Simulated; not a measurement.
# PtCs2Br6, r2SCANh: a self-consistent calculation at fixed positions

Program: an electronic-structure code (development build), plane waves with its own PAW datasets. The cell is a known structure type with other elements put in, then strained and with its atoms displaced. It was generated, and needn't be a real material.

## Input

Lengths are in Å, energies in eV and positions fractional. Keys for the starting density, mixing and convergence are left out.

```yaml
crystal:
  lattice:
    - [0.002417, 5.177799, 5.170693]
    - [5.18678, -0.010484, 5.183594]
    - [5.160749, 5.164668, 0.015548]
  atoms:
    - { symbol: Pt, position: [0.92993, 0.04977, 0.005246] }
    - { symbol: Cs, position: [0.229428, 0.240947, 0.272482] }
    - { symbol: Cs, position: [0.761048, 0.733218, 0.748416] }
    - { symbol: Br, position: [0.788558, 0.264334, 0.204628] }
    - { symbol: Br, position: [0.248111, 0.716377, 0.252619] }
    - { symbol: Br, position: [0.249704, 0.759004, 0.718637] }
    - { symbol: Br, position: [0.78465, 0.228561, 0.752283] }
    - { symbol: Br, position: [0.269292, 0.189945, 0.754883] }
    - { symbol: Br, position: [0.76888, 0.744815, 0.236694] }
kpoints:
  mp_grid: { grid: [2, 2, 2], shift: [0, 0, 0] }
magnetization:
  spin_polarized: false
scf:
  occupations: { method: fermi_dirac }
hamiltonian:
  pseudopotentials: { kind: paw }
  xc: r2scanh
total_charge: 1
basis:
  ecutwfc: 500
```

## Result

The hybrid ran on the mesh above. Its free energy and density were then corrected to a 3×3×3 mesh, by adding the change that an r2SCAN run showed between the two meshes.

- Free energy: -40674.6270 eV per cell, -4519.4030 eV per atom (its zero depends on the PAW datasets)
- Valence electrons: 77
- k-points at the start of the run: 8
- Spin: not polarised

Electrons near each atom are the smooth valence density's integral over a sphere (radii in Å: Pt 1.40, Cs 1.40, Br 1.40). The spheres may overlap, only waves up to 11 Å⁻¹ are summed, and the values aren't ionic charges.

| Atom | Electrons |
|---|---|
| Pt 1 | 17.28 |
| Cs 2 | 6.69 |
| Cs 3 | 6.68 |
| Br 4 | 6.31 |
| Br 5 | 5.93 |
| Br 6 | 5.91 |
| Br 7 | 6.49 |
| Br 8 | 5.99 |
| Br 9 | 6.04 |

Long-wave Fourier components of the smooth valence density, as its integral over the cell times exp(-iG·r), in electrons:

| h k l | d, Å | Re | Im |
|---|---|---|---|
| 0 1 0 | 5.992 | 15.7 | -4.24 |
| 1 1 1 | 5.976 | 17.4 | 1.61 |
| 1 0 0 | 5.972 | 17.9 | 6.04 |
| 0 0 1 | 5.952 | 15.6 | -0.28 |
| 1 0 1 | 5.176 | 11.9 | 7.85 |
| 0 1 1 | 5.173 | 12.0 | -3.02 |
| 1 1 0 | 5.169 | 12.8 | -1.52 |
| 1 -1 0 | 3.667 | 9.45 | 8.28 |
| 1 2 1 | 3.667 | 13.0 | -2.09 |
| 2 1 1 | 3.659 | 11.4 | 6.93 |
| 0 1 -1 | 3.657 | 12.5 | -7.35 |
| 1 1 2 | 3.651 | 13.2 | -0.85 |
| 1 0 -1 | 3.646 | 12.1 | 9.63 |
| 0 2 1 | 3.128 | 10.6 | -6.11 |

This state isn't known to be the ground state.
